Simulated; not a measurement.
# Hg2Cs2Y2Se6S, r2SCAN: a self-consistent calculation at fixed positions

Program: an electronic-structure code (development build), plane waves with its own PAW datasets. The cell is a crystal's, with a point defect. It was generated, and needn't be a real material.

## Input

Lengths are in Å, energies in eV and positions fractional. Keys for the starting density, mixing and convergence are left out.

```yaml
crystal:
  lattice:
    - [4.242337, -0.063193, -0.014627]
    - [2.239688, -8.323562, -0.116085]
    - [0.038092, -0.15104, -11.317152]
  atoms:
    - { symbol: Hg, position: [0.441441, 0.074892, 0.735386] }
    - { symbol: Hg, position: [0.574631, 0.927935, 0.273096] }
    - { symbol: Cs, position: [0.797136, 0.479344, 0.76092] }
    - { symbol: Cs, position: [0.198343, 0.532431, 0.249846] }
    - { symbol: "Y", position: [0.965432, 0.993319, 0.033164] }
    - { symbol: "Y", position: [0.021322, 0.975031, 0.509228] }
    - { symbol: Se, position: [0.358474, 0.220391, 0.957765] }
    - { symbol: Se, position: [0.643323, 0.781508, 0.45315] }
    - { symbol: Se, position: [0.748728, 0.732401, 0.042483] }
    - { symbol: Se, position: [0.416897, 0.246686, 0.536157] }
    - { symbol: Se, position: [0.025405, 0.909986, 0.735017] }
    - { symbol: Se, position: [0.015356, 0.139996, 0.21867] }
    - { symbol: S, position: [0.101618, 0.601309, 0.530789] }
kpoints:
  mp_grid: { grid: [5, 2, 2], shift: [0.5, 0.0, 0.0] }
magnetization:
  spin_polarized: false
scf:
  occupations: { method: fermi_dirac }
  lower_state_search: "off"
hamiltonian:
  pseudopotentials: { kind: paw }
  xc: r2scan
basis:
  ecutwfc: 500
```

## Result

- Free energy: -80534.1853 eV per cell, -6194.9373 eV per atom (its zero depends on the PAW datasets)
- Energy extrapolated to zero smearing: -80534.1787 eV per cell
- Valence electrons: 182
- k-points at the start of the run: 12
- Spin: not polarised

Electrons near each atom are the smooth valence density's integral over a sphere (radii in Å: Hg 1.40, Cs 1.40, Y 1.40, Se 1.40, S 1.32). The spheres may overlap, only waves up to 11 Å⁻¹ are summed, and the values aren't ionic charges.

| Atom | Electrons |
|---|---|
| Hg 1 | 18.71 |
| Hg 2 | 18.72 |
| Cs 3 | 6.70 |
| Cs 4 | 6.71 |
| Y 5 | 8.88 |
| Y 6 | 8.88 |
| Se 7 | 15.02 |
| Se 8 | 15.38 |
| Se 9 | 15.03 |
| Se 10 | 14.98 |
| Se 11 | 15.24 |
| Se 12 | 15.10 |
| S 13 | 5.24 |

Long-wave Fourier components of the smooth valence density, as its integral over the cell times exp(-iG·r), in electrons:

| h k l | d, Å | Re | Im |
|---|---|---|---|
| 0 0 1 | 11.314 | -8.09 | -1.05 |
| 0 1 0 | 8.287 | 60.0 | 1.56 |
| 0 1 1 | 6.771 | 12.2 | -5.29 |
| 0 1 -1 | 6.603 | -15.4 | -7.92 |
| 0 0 2 | 5.657 | -3.20 | -10.2 |
| 0 1 2 | 4.731 | -26.3 | 1.22 |
| 0 1 -2 | 4.616 | -17.9 | 9.12 |
| 0 2 0 | 4.144 | -4.16 | -6.25 |
| 1 1 0 | 4.138 | -42.7 | 11.9 |
| 1 0 0 | 4.080 | -9.92 | 2.97 |
| 0 2 1 | 3.924 | -3.93 | -5.95 |
| 1 1 1 | 3.902 | -15.2 | -0.22 |
| 1 1 -1 | 3.870 | 12.5 | -11.0 |
| 0 2 -1 | 3.858 | -3.35 | -20.5 |

This state isn't known to be the ground state.
